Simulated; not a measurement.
# Zr4Ru8, a composed functional: a self-consistent calculation at fixed positions

Program: an electronic-structure code (development build), plane waves with its own PAW datasets. The cell matches entry 1539261 of the Crystallography Open Database, at 0.976 times its volume per atom.

## Input

Lengths are in Å, energies in eV and positions fractional. Keys for the starting density, mixing and convergence are left out.

```yaml
crystal:
  lattice:
    - [5.098909, 0.0, 0.0]
    - [-2.549455, 4.415788, 0.0]
    - [0.0, 0.0, 8.439334]
  atoms:
    - { symbol: Zr, position: [0.3333, 0.6667, 0.058] }
    - { symbol: Zr, position: [0.6666, 0.3333, 0.558] }
    - { symbol: Zr, position: [0.3333, 0.6667, 0.442] }
    - { symbol: Zr, position: [0.6667, 0.3334, 0.942] }
    - { symbol: Ru, position: [0.833, 0.666, 0.25] }
    - { symbol: Ru, position: [0.167, 0.833, 0.75] }
    - { symbol: Ru, position: [0.334, 0.167, 0.25] }
    - { symbol: Ru, position: [0.167, 0.334, 0.75] }
    - { symbol: Ru, position: [0.833, 0.167, 0.25] }
    - { symbol: Ru, position: [0.666, 0.833, 0.75] }
    - { symbol: Ru, position: [0.0, 0.0, 0.0] }
    - { symbol: Ru, position: [0.0, 0.0, 0.5] }
kpoints:
  mp_grid: { grid: [4, 4, 2], shift: [0.0, 0.0, 0.5] }
magnetization:
  spin_polarized: false
scf:
  occupations: { method: fermi_dirac }
  lower_state_search: "off"
hamiltonian:
  pseudopotentials: { kind: paw }
  xc: { exchange: r2scan, correlation: pbe }
basis:
  ecutwfc: 500
```

## Result

- Free energy: -63902.7360 eV per cell, -5325.2280 eV per atom (its zero depends on the PAW datasets)
- Energy extrapolated to zero smearing: -63902.5075 eV per cell
- Valence electrons: 176
- k-points at the start of the run: 10
- Spin: not polarised

Electrons near each atom are the smooth valence density's integral over a sphere (radii in Å: Zr 1.40, Ru 1.40). The spheres may overlap, only waves up to 11 Å⁻¹ are summed, and the values aren't ionic charges.

| Atom | Electrons |
|---|---|
| Zr 1 | 10.06 |
| Zr 2 | 10.06 |
| Zr 3 | 10.06 |
| Zr 4 | 10.06 |
| Ru 5 | 15.54 |
| Ru 6 | 15.54 |
| Ru 7 | 15.54 |
| Ru 8 | 15.54 |
| Ru 9 | 15.54 |
| Ru 10 | 15.54 |
| Ru 11 | 15.52 |
| Ru 12 | 15.52 |

Long-wave Fourier components of the smooth valence density, as its integral over the cell times exp(-iG·r), in electrons:

| h k l | d, Å | Re | Im |
|---|---|---|---|
| 0 1 0 | 4.416 | 20.6 | 0.00 |
| 1 0 0 | 4.416 | 20.6 | 0.00 |
| 1 -1 0 | 4.416 | 20.6 | -0.01 |
| 0 0 2 | 4.220 | -24.8 | 0.00 |
| 0 1 1 | 3.913 | -11.0 | 0.00 |
| 0 1 -1 | 3.913 | 11.0 | 0.00 |
| 1 0 1 | 3.913 | 11.0 | 0.00 |
| 1 0 -1 | 3.913 | -11.0 | 0.00 |
| 1 -1 1 | 3.913 | -11.0 | 0.00 |
| 1 -1 -1 | 3.913 | 11.0 | 0.00 |
| 0 1 2 | 3.051 | 1.09 | 0.00 |
| 0 1 -2 | 3.051 | 1.09 | 0.00 |
| 1 0 2 | 3.051 | 1.09 | 0.00 |
| 1 0 -2 | 3.051 | 1.09 | 0.00 |

This state isn't known to be the ground state.
